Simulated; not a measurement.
# Mn2F4, PBE +U: a self-consistent calculation at fixed positions

Program: an electronic-structure code (development build), plane waves with its own PAW datasets. The cell is a known structure type with other elements put in, at an estimated volume. It was generated, and needn't be a real material.

## Input

Lengths are in Å, energies in eV and positions fractional. Keys for the starting density, mixing and convergence are left out.

```yaml
crystal:
  lattice:
    - [4.96278754, 0.0, 0.0]
    - [0.0, 4.96278754, 0.0]
    - [0.0, 0.0, 3.26229671]
  atoms:
    - { symbol: Mn, position: [0.0, 0.0, 0.0], spin: 4.5 }
    - { symbol: Mn, position: [0.5, 0.5, 0.5], spin: -4.5 }
    - { symbol: F, position: [0.304, 0.304, 0.0] }
    - { symbol: F, position: [0.696, 0.696, 0.0] }
    - { symbol: F, position: [0.804, 0.196, 0.5] }
    - { symbol: F, position: [0.196, 0.804, 0.5] }
kpoints:
  mp_grid: { grid: [4, 4, 6], shift: [0.5, 0.5, 0.0] }
magnetization:
  spin_polarized: true
scf:
  occupations: { method: fermi_dirac, width: 0.0184 }
hamiltonian:
  pseudopotentials: { kind: paw }
  xc: pbe
  hubbard:
    sites: [{ species: Mn, l: d, u_eff: 6.63 }]
    projectors: all-electron-ortho-atomic
basis:
  ecutwfc: 420
```

## Result

- Free energy: -11032.6325 eV per cell, -1838.7721 eV per atom (its zero depends on the PAW datasets)
- Energy extrapolated to zero smearing: -11032.6325 eV per cell
- Valence electrons: 58
- k-points at the start of the run: 24
- Spin: collinear
- Total spin moment of the cell: about 0.0 μB

Electrons near each atom are the smooth valence density's integral over a sphere (radii in Å: Mn 1.40, F 0.96). The spheres may overlap, only waves up to 11 Å⁻¹ are summed, and the values aren't ionic charges. The spin moments are the program's own, from other spheres that don't overlap.

| Atom | Electrons | Spin moment, μB |
|---|---|---|
| Mn 1 | 14.01 | 4.28 |
| Mn 2 | 14.01 | -4.28 |
| F 3 | 6.74 | -0.02 |
| F 4 | 6.74 | -0.02 |
| F 5 | 6.74 | 0.02 |
| F 6 | 6.74 | 0.02 |

Long-wave Fourier components of the smooth valence density, as its integral over the cell times exp(-iG·r), in electrons:

| h k l | d, Å | Re | Im |
|---|---|---|---|
| 1 1 0 | 3.509 | 24.8 | 0.00 |
| 1 -1 0 | 3.509 | 24.8 | 0.00 |
| 0 1 1 | 2.726 | 12.5 | 0.00 |
| 0 1 -1 | 2.726 | 12.5 | 0.00 |
| 1 0 1 | 2.726 | 12.5 | 0.00 |
| 1 0 -1 | 2.726 | 12.5 | 0.00 |
| 0 2 0 | 2.481 | 3.15 | 0.00 |
| 2 0 0 | 2.481 | 3.15 | 0.00 |
| 1 1 1 | 2.389 | -16.9 | 0.00 |
| 1 1 -1 | 2.389 | -16.9 | 0.00 |
| 1 -1 1 | 2.389 | 16.9 | 0.00 |
| 1 -1 -1 | 2.389 | 16.9 | 0.00 |
| 1 2 0 | 2.219 | 10.5 | 0.00 |
| 1 -2 0 | 2.219 | -10.5 | 0.00 |

This state isn't known to be the ground state.
